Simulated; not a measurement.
# Cu12Ni4, LDA: a self-consistent calculation at fixed positions

Program: an electronic-structure code (development build), plane waves with its own PAW datasets. The cell is a known structure type with other elements put in, at an estimated volume. It was generated, and needn't be a real material.

## Input

Lengths are in Å, energies in eV and positions fractional. Keys for the starting density, mixing and convergence are left out.

```yaml
crystal:
  lattice:
    - [0.0, 0.0, 4.447425]
    - [4.524992, -4.524992, 2.223712]
    - [4.524992, 4.524992, -2.223712]
  atoms:
    - { symbol: Cu, position: [0.45, 0.0, 0.4] }
    - { symbol: Cu, position: [0.55, 0.4, 0.0] }
    - { symbol: Cu, position: [0.05, 0.0, 0.6] }
    - { symbol: Cu, position: [0.95, 0.6, 0.0] }
    - { symbol: Cu, position: [0.847, 0.0, 0.194] }
    - { symbol: Cu, position: [0.153, 0.194, 0.0] }
    - { symbol: Cu, position: [0.653, 0.0, 0.806] }
    - { symbol: Cu, position: [0.347, 0.806, 0.0] }
    - { symbol: Ni, position: [0.5, 0.294, 0.294] }
    - { symbol: Ni, position: [0.206, 0.294, 0.706] }
    - { symbol: Ni, position: [0.5, 0.706, 0.706] }
    - { symbol: Ni, position: [0.794, 0.706, 0.294] }
    - { symbol: Cu, position: [0.0, 0.36, 0.36] }
    - { symbol: Cu, position: [0.64, 0.36, 0.64] }
    - { symbol: Cu, position: [0.0, 0.64, 0.64] }
    - { symbol: Cu, position: [0.36, 0.64, 0.36] }
kpoints:
  mp_grid: { grid: [5, 3, 3], shift: [0.0, 0.0, 0.0] }
magnetization:
  spin_polarized: false
scf:
  occupations: { method: fermi_dirac }
  lower_state_search: "off"
hamiltonian:
  pseudopotentials: { kind: paw }
  xc: lda
basis:
  ecutwfc: 420
```

## Result

- Free energy: -101757.6266 eV per cell, -6359.8517 eV per atom (its zero depends on the PAW datasets)
- Energy extrapolated to zero smearing: -101757.5145 eV per cell
- Valence electrons: 300
- k-points at the start of the run: 16
- Spin: not polarised

Electrons near each atom are the smooth valence density's integral over a sphere (radii in Å: Cu 1.40, Ni 1.38). The spheres may overlap, only waves up to 11 Å⁻¹ are summed, and the values aren't ionic charges.

| Atom | Electrons |
|---|---|
| Cu 1 | 18.87 |
| Cu 2 | 18.87 |
| Cu 3 | 18.87 |
| Cu 4 | 18.87 |
| Cu 5 | 18.74 |
| Cu 6 | 18.74 |
| Cu 7 | 18.74 |
| Cu 8 | 18.74 |
| Ni 9 | 18.19 |
| Ni 10 | 18.19 |
| Ni 11 | 18.19 |
| Ni 12 | 18.19 |
| Cu 13 | 19.02 |
| Cu 14 | 19.03 |
| Cu 15 | 19.02 |
| Cu 16 | 19.03 |

Long-wave Fourier components of the smooth valence density, as its integral over the cell times exp(-iG·r), in electrons:

| h k l | d, Å | Re | Im |
|---|---|---|---|
| 0 0 1 | 6.399 | -9.09 | 0.00 |
| 0 1 0 | 6.399 | -9.09 | 0.00 |
| 0 1 1 | 4.525 | 0.80 | 0.00 |
| 0 1 -1 | 4.525 | 0.80 | 0.00 |
| 1 0 0 | 3.991 | -10.5 | 0.00 |
| 1 0 -1 | 3.991 | -10.5 | 0.00 |
| 1 1 0 | 3.991 | -10.5 | 0.00 |
| 1 1 -1 | 3.991 | -10.5 | 0.00 |
| 0 0 2 | 3.200 | -12.8 | 0.00 |
| 0 2 0 | 3.200 | -12.8 | 0.00 |
| 1 0 1 | 2.993 | 6.62 | 1.26 |
| 1 0 -2 | 2.993 | 6.62 | 1.26 |
| 1 1 1 | 2.993 | 6.62 | 1.26 |
| 1 1 -2 | 2.993 | 6.62 | 1.26 |

This state isn't known to be the ground state.
